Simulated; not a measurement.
# Hg4Pr4Cs4Se12, LDA: a self-consistent calculation at fixed positions

Program: an electronic-structure code (development build), plane waves with its own PAW datasets. The cell is a slab in vacuum. It was generated, and needn't be a real material.

## Input

Lengths are in Å, energies in eV and positions fractional. Keys for the starting density, mixing and convergence are left out.

```yaml
crystal:
  lattice:
    - [4.313863, 0.0, 0.0]
    - [2.368005, 8.13052, 0.0]
    - [0.0, 0.0, 37.50997385]
  atoms:
    - { symbol: Hg, position: [0.538014, 0.065194, 0.37739856] }
    - { symbol: Hg, position: [0.601834, 0.020973, 0.68122077] }
    - { symbol: Hg, position: [0.550563, 0.910953, 0.22665766] }
    - { symbol: Hg, position: [0.656116, 0.869848, 0.5298492] }
    - { symbol: Pr, position: [0.066144, 0.974263, 0.45425781] }
    - { symbol: Pr, position: [0.174723, 0.934802, 0.75862199] }
    - { symbol: Pr, position: [0.023994, 0.991794, 0.30106176] }
    - { symbol: Pr, position: [0.124833, 0.943745, 0.60787784] }
    - { symbol: Cs, position: [0.800836, 0.490067, 0.3779267] }
    - { symbol: Cs, position: [0.889224, 0.451277, 0.68269696] }
    - { symbol: Cs, position: [0.268585, 0.481906, 0.2271028] }
    - { symbol: Cs, position: [0.358734, 0.443189, 0.52954566] }
    - { symbol: Se, position: [0.442895, 0.220893, 0.43927625] }
    - { symbol: Se, position: [0.540433, 0.190596, 0.74405871] }
    - { symbol: Se, position: [0.643115, 0.744203, 0.28683782] }
    - { symbol: Se, position: [0.755549, 0.706294, 0.59150472] }
    - { symbol: Se, position: [0.707268, 0.710785, 0.47079124] }
    - { symbol: Se, position: [0.800747, 0.680068, 0.7733936] }
    - { symbol: Se, position: [0.405266, 0.234664, 0.31732176] }
    - { symbol: Se, position: [0.495053, 0.195092, 0.62149878] }
    - { symbol: Se, position: [0.121927, 0.849322, 0.37827581] }
    - { symbol: Se, position: [0.216406, 0.81381, 0.68314616] }
    - { symbol: Se, position: [0.950916, 0.113686, 0.2266064] }
    - { symbol: Se, position: [0.043781, 0.078336, 0.53120576] }
kpoints:
  mp_grid: { grid: [4, 3, 1], shift: [0.0, 0.5, 0.0] }
magnetization:
  spin_polarized: false
scf:
  occupations: { method: fermi_dirac }
  lower_state_search: "off"
hamiltonian:
  pseudopotentials: { kind: paw }
  xc: lda
efield:
  axis: 3
  dipole_correction: true
  amplitude: -0.087
basis:
  ecutwfc: 420
```

## Result

- Free energy: -167740.2688 eV per cell, -6989.1779 eV per atom (its zero depends on the PAW datasets)
- Energy extrapolated to zero smearing: -167739.2105 eV per cell
- Valence electrons: 360
- k-points at the start of the run: 7
- Spin: not polarised

Electrons near each atom are the smooth valence density's integral over a sphere (radii in Å: Hg 1.40, Pr 1.40, Cs 1.40, Se 1.40). The spheres may overlap, only waves up to 11 Å⁻¹ are summed, and the values aren't ionic charges.

| Atom | Electrons |
|---|---|
| Hg 1 | 18.62 |
| Hg 2 | 18.60 |
| Hg 3 | 18.59 |
| Hg 4 | 18.64 |
| Pr 5 | 10.34 |
| Pr 6 | 10.31 |
| Pr 7 | 10.36 |
| Pr 8 | 10.35 |
| Cs 9 | 6.67 |
| Cs 10 | 6.67 |
| Cs 11 | 6.67 |
| Cs 12 | 6.67 |
| Se 13 | 15.00 |
| Se 14 | 14.93 |
| Se 15 | 15.00 |
| Se 16 | 15.00 |
| Se 17 | 14.99 |
| Se 18 | 14.85 |
| Se 19 | 14.99 |
| Se 20 | 14.97 |
| Se 21 | 14.99 |
| Se 22 | 15.00 |
| Se 23 | 14.96 |
| Se 24 | 15.01 |

Long-wave Fourier components of the smooth valence density, as its integral over the cell times exp(-iG·r), in electrons:

| h k l | d, Å | Re | Im |
|---|---|---|---|
| 0 0 1 | 37.510 | -178 | -8.56 |
| 0 0 2 | 18.755 | -60.5 | -6.04 |
| 0 0 3 | 12.503 | 34.0 | 6.28 |
| 0 0 4 | 9.377 | 48.8 | 10.0 |
| 0 1 0 | 8.130 | 117 | 27.2 |
| 0 1 1 | 7.946 | -70.8 | -23.8 |
| 0 1 -1 | 7.946 | -46.3 | -1.77 |
| 0 0 5 | 7.502 | 4.15 | 0.82 |
| 0 1 2 | 7.460 | -13.1 | -5.05 |
| 0 1 -2 | 7.460 | -30.7 | 8.10 |
| 0 1 3 | 6.816 | 7.41 | -9.26 |
| 0 1 -3 | 6.816 | 29.0 | -23.2 |
| 0 0 6 | 6.252 | -27.4 | -20.8 |
| 0 1 4 | 6.143 | 26.3 | 36.1 |

This state isn't known to be the ground state.
